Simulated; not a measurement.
# S2AgNa, RPBE: a self-consistent calculation at fixed positions

Program: an electronic-structure code (development build), plane waves with its own PAW datasets. The cell is a known structure type with other elements put in, then strained and with its atoms displaced. It was generated, and needn't be a real material.

## Input

Lengths are in Å, energies in eV and positions fractional. Keys for the starting density, mixing and convergence are left out.

```yaml
crystal:
  lattice:
    - [1.905066, 3.32293, -0.006669]
    - [-1.870862, 3.303182, -0.018983]
    - [0.009419, -2.233746, 6.401241]
  atoms:
    - { symbol: S, position: [0.196782, 0.302979, 0.805797] }
    - { symbol: S, position: [0.721451, 0.766626, 0.250307] }
    - { symbol: Ag, position: [0.998424, 0.948821, 0.003258] }
    - { symbol: Na, position: [0.466321, 0.457599, 0.491565] }
kpoints:
  mp_grid: { grid: [6, 6, 3], shift: [0.5, 0.0, 0.0] }
magnetization:
  spin_polarized: false
scf:
  occupations: { method: fermi_dirac }
  lower_state_search: "off"
hamiltonian:
  pseudopotentials: { kind: paw }
  xc: rpbe
basis:
  ecutwfc: 420
```

## Result

- Free energy: -10899.1007 eV per cell, -2724.7752 eV per atom (its zero depends on the PAW datasets)
- Energy extrapolated to zero smearing: -10899.0267 eV per cell
- Valence electrons: 40
- k-points at the start of the run: 54
- Spin: not polarised

Electrons near each atom are the smooth valence density's integral over a sphere (radii in Å: S 1.32, Ag 1.40, Na 1.40). The spheres may overlap, only waves up to 11 Å⁻¹ are summed, and the values aren't ionic charges.

| Atom | Electrons |
|---|---|
| S 1 | 5.30 |
| S 2 | 5.22 |
| Ag 3 | 18.08 |
| Na 4 | 8.37 |

Long-wave Fourier components of the smooth valence density, as its integral over the cell times exp(-iG·r), in electrons:

| h k l | d, Å | Re | Im |
|---|---|---|---|
| 0 0 1 | 6.392 | 10.7 | -1.13 |
| 1 1 -1 | 3.269 | 5.44 | 1.55 |
| 1 0 0 | 3.249 | 7.00 | -1.16 |
| 0 1 0 | 3.214 | 5.25 | 2.48 |
| 0 0 2 | 3.196 | 14.8 | 2.10 |
| 1 1 0 | 3.124 | 12.6 | 7.14 |
| 1 0 -1 | 3.115 | 14.6 | -0.85 |
| 0 1 -1 | 3.100 | 13.2 | 6.00 |
| 1 1 -2 | 2.736 | 20.7 | 8.15 |
| 1 0 1 | 2.718 | 22.0 | 1.88 |
| 0 1 1 | 2.687 | 20.8 | 3.90 |
| 0 1 -2 | 2.498 | 3.27 | 2.74 |
| 1 1 1 | 2.497 | 4.30 | 0.32 |
| 1 0 -2 | 2.497 | 3.53 | -0.95 |

This state isn't known to be the ground state.
